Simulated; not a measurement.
# Ba2Ni2F8, r2SCAN: a self-consistent calculation at fixed positions

Program: an electronic-structure code (development build), plane waves with its own PAW datasets. The cell is strained, with displaced atoms. It was generated, and needn't be a real material.

## Input

Lengths are in Å, energies in eV and positions fractional. Keys for the starting density, mixing and convergence are left out.

```yaml
crystal:
  lattice:
    - [4.160515, 0.011161, -0.04128]
    - [2.060813, -7.378854, -0.177511]
    - [0.057643, -0.125735, -5.82356]
  atoms:
    - { symbol: Ba, position: [0.127729, 0.74034, 0.213236] }
    - { symbol: Ba, position: [0.804374, 0.293209, 0.772373] }
    - { symbol: Ni, position: [0.424896, 0.173283, 0.248541] }
    - { symbol: Ni, position: [0.588431, 0.804928, 0.773745] }
    - { symbol: F, position: [0.276421, 0.404669, 0.504082] }
    - { symbol: F, position: [0.711866, 0.613621, 0.007339] }
    - { symbol: F, position: [0.364131, 0.291891, 0.056848] }
    - { symbol: F, position: [0.691573, 0.644467, 0.47653] }
    - { symbol: F, position: [0.497712, 0.966968, 0.104042] }
    - { symbol: F, position: [0.437958, 0.055163, 0.628836] }
    - { symbol: F, position: [0.924746, 0.150024, 0.305114] }
    - { symbol: F, position: [0.10639, 0.828816, 0.781504] }
kpoints:
  mp_grid: { grid: [5, 3, 3], shift: [0.0, 0.0, 0.5] }
magnetization:
  spin_polarized: false
scf:
  occupations: { method: fermi_dirac }
  lower_state_search: "off"
hamiltonian:
  pseudopotentials: { kind: paw }
  xc: r2scan
basis:
  ecutwfc: 500
```

## Result

- Free energy: -30104.4490 eV per cell, -2508.7041 eV per atom (its zero depends on the PAW datasets)
- Energy extrapolated to zero smearing: -30104.3504 eV per cell
- Valence electrons: 112
- k-points at the start of the run: 23
- Spin: not polarised

Electrons near each atom are the smooth valence density's integral over a sphere (radii in Å: Ba 1.40, Ni 1.38, F 0.96). The spheres may overlap, only waves up to 11 Å⁻¹ are summed, and the values aren't ionic charges.

| Atom | Electrons |
|---|---|
| Ba 1 | 7.36 |
| Ba 2 | 7.33 |
| Ni 3 | 20.21 |
| Ni 4 | 17.53 |
| F 5 | 6.70 |
| F 6 | 6.76 |
| F 7 | 7.35 |
| F 8 | 6.72 |
| F 9 | 6.78 |
| F 10 | 6.71 |
| F 11 | 6.71 |
| F 12 | 6.73 |

Long-wave Fourier components of the smooth valence density, as its integral over the cell times exp(-iG·r), in electrons:

| h k l | d, Å | Re | Im |
|---|---|---|---|
| 0 1 0 | 7.379 | 14.4 | 0.32 |
| 0 0 1 | 5.819 | 4.31 | -2.44 |
| 0 1 1 | 4.668 | -22.3 | 3.21 |
| 0 1 -1 | 4.477 | 29.6 | 6.99 |
| 1 0 0 | 4.010 | -31.0 | -0.09 |
| 1 1 0 | 3.998 | -29.3 | -1.96 |
| 0 2 0 | 3.690 | -27.0 | -6.16 |
| 1 1 1 | 3.343 | 15.2 | 0.90 |
| 1 0 1 | 3.314 | -17.8 | 2.84 |
| 1 0 -1 | 3.290 | 8.28 | 2.60 |
| 1 1 -1 | 3.248 | -19.0 | -3.65 |
| 1 -1 0 | 3.186 | 5.31 | -8.49 |
| 0 2 1 | 3.178 | -34.8 | 4.01 |
| 1 2 0 | 3.167 | 12.4 | 1.63 |

This state isn't known to be the ground state.
